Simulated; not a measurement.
# Cs2N2Cl6, a composed functional: a self-consistent calculation at fixed positions

Program: an electronic-structure code (development build), plane waves with its own PAW datasets. The cell is a known structure type with other elements put in, then strained and with its atoms displaced. It was generated, and needn't be a real material.

## Input

Lengths are in Å, energies in eV and positions fractional. Keys for the starting density, mixing and convergence are left out.

```yaml
crystal:
  lattice:
    - [3.456486, 5.939278, 0.091568]
    - [-3.502883, 5.966065, 0.042894]
    - [0.041751, 0.06659, 6.008566]
  atoms:
    - { symbol: Cs, position: [0.337474, 0.336659, 0.742798] }
    - { symbol: Cs, position: [0.664267, 0.670815, 0.23608] }
    - { symbol: "N", position: [0.993515, 0.001378, 0.004461] }
    - { symbol: "N", position: [0.998875, 0.990074, 0.502962] }
    - { symbol: Cl, position: [0.154024, 0.69215, 0.277934] }
    - { symbol: Cl, position: [0.321286, 0.843172, 0.773067] }
    - { symbol: Cl, position: [0.151633, 0.162288, 0.273883] }
    - { symbol: Cl, position: [0.837736, 0.312961, 0.768769] }
    - { symbol: Cl, position: [0.678491, 0.156525, 0.2832] }
    - { symbol: Cl, position: [0.845017, 0.839827, 0.776287] }
kpoints:
  mp_grid: { grid: [3, 3, 3], shift: [0.0, 0.0, 0.0] }
magnetization:
  spin_polarized: false
scf:
  occupations: { method: tetrahedron }
  lower_state_search: "off"
hamiltonian:
  pseudopotentials: { kind: paw }
  xc: { exchange: { rpbe: 0.46, b88: 0.54 }, correlation: pbe }
basis:
  ecutwfc: 420
```

## Result

- Free energy: -18642.5234 eV per cell, -1864.2523 eV per atom (its zero depends on the PAW datasets)
- Valence electrons: 70
- k-points at the start of the run: 14
- Spin: not polarised

Electrons near each atom are the smooth valence density's integral over a sphere (radii in Å: Cs 1.40, N 1.02, Cl 1.28). The spheres may overlap, only waves up to 11 Å⁻¹ are summed, and the values aren't ionic charges.

| Atom | Electrons |
|---|---|
| Cs 1 | 6.71 |
| Cs 2 | 6.71 |
| N 3 | 4.11 |
| N 4 | 4.12 |
| Cl 5 | 6.07 |
| Cl 6 | 6.08 |
| Cl 7 | 6.07 |
| Cl 8 | 6.07 |
| Cl 9 | 6.08 |
| Cl 10 | 6.07 |

Long-wave Fourier components of the smooth valence density, as its integral over the cell times exp(-iG·r), in electrons:

| h k l | d, Å | Re | Im |
|---|---|---|---|
| 0 1 0 | 6.028 | 10.7 | 0.38 |
| 0 0 1 | 6.007 | -0.34 | 0.10 |
| 1 0 0 | 5.987 | 10.0 | 0.48 |
| 1 1 0 | 5.951 | 10.6 | 0.62 |
| 1 0 1 | 4.291 | 1.08 | 1.27 |
| 1 1 1 | 4.276 | -1.80 | -1.67 |
| 0 1 -1 | 4.257 | -1.43 | 2.14 |
| 0 1 1 | 4.253 | 1.20 | 1.41 |
| 1 0 -1 | 4.192 | -1.25 | 2.02 |
| 1 1 -1 | 4.181 | 0.85 | -2.35 |
| 1 -1 0 | 3.479 | 6.44 | -0.09 |
| 1 2 0 | 3.459 | 6.53 | 0.23 |
| 2 1 0 | 3.435 | 6.26 | 0.40 |
| 1 -1 1 | 3.029 | 0.69 | 0.14 |

This state isn't known to be the ground state.
